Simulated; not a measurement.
# Bi4Pd2, PBE: a self-consistent calculation at fixed positions

Program: an electronic-structure code (development build), plane waves with its own PAW datasets. The cell is strained, with displaced atoms. It was generated, and needn't be a real material.

## Input

Lengths are in Å, energies in eV and positions fractional. Keys for the starting density, mixing and convergence are left out.

```yaml
crystal:
  lattice:
    - [-0.141661, 4.418616, 0.033469]
    - [6.345536, -2.421632, -0.013986]
    - [1.213006, -0.084668, -5.558273]
  atoms:
    - { symbol: Bi, position: [0.110364, 0.282276, 0.704044] }
    - { symbol: Bi, position: [0.744511, 0.628491, 0.327627] }
    - { symbol: Bi, position: [0.549485, 0.069634, 0.227359] }
    - { symbol: Bi, position: [0.483751, 0.812494, 0.816245] }
    - { symbol: Pd, position: [0.209364, 0.423062, 0.178431] }
    - { symbol: Pd, position: [0.792693, 0.524917, 0.85719] }
kpoints:
  mp_grid: { grid: [5, 3, 3], shift: [0.5, 0.5, 0.0] }
magnetization:
  spin_polarized: false
scf:
  occupations: { method: fermi_dirac }
  lower_state_search: "off"
hamiltonian:
  pseudopotentials: { kind: paw }
  xc: pbe
basis:
  ecutwfc: 420
```

## Result

- Free energy: -63532.5204 eV per cell, -10588.7534 eV per atom (its zero depends on the PAW datasets)
- Energy extrapolated to zero smearing: -63532.4770 eV per cell
- Valence electrons: 96
- k-points at the start of the run: 23
- Spin: not polarised

Electrons near each atom are the smooth valence density's integral over a sphere (radii in Å: Bi 1.40, Pd 1.40). The spheres may overlap, only waves up to 11 Å⁻¹ are summed, and the values aren't ionic charges.

| Atom | Electrons |
|---|---|
| Bi 1 | 12.79 |
| Bi 2 | 12.90 |
| Bi 3 | 12.76 |
| Bi 4 | 12.86 |
| Pd 5 | 17.44 |
| Pd 6 | 17.34 |

Long-wave Fourier components of the smooth valence density, as its integral over the cell times exp(-iG·r), in electrons:

| h k l | d, Å | Re | Im |
|---|---|---|---|
| 0 1 0 | 6.123 | -25.2 | -1.90 |
| 0 0 1 | 5.558 | 14.1 | -1.87 |
| 0 1 1 | 4.633 | -12.1 | 0.20 |
| 1 -1 0 | 4.233 | -0.98 | 9.87 |
| 1 0 0 | 4.071 | -5.12 | 5.72 |
| 0 1 -1 | 3.740 | -2.78 | 1.92 |
| 1 -1 -1 | 3.520 | -7.03 | 1.79 |
| 1 0 1 | 3.376 | -7.04 | 6.60 |
| 1 -1 1 | 3.233 | -6.22 | 0.25 |
| 1 0 -1 | 3.200 | 1.15 | -6.64 |
| 1 -2 0 | 3.091 | -25.9 | 6.54 |
| 0 2 0 | 3.061 | 9.75 | 0.77 |
| 0 2 1 | 2.959 | 1.00 | -7.78 |
| 1 -2 -1 | 2.923 | 31.9 | -12.0 |

This state isn't known to be the ground state.
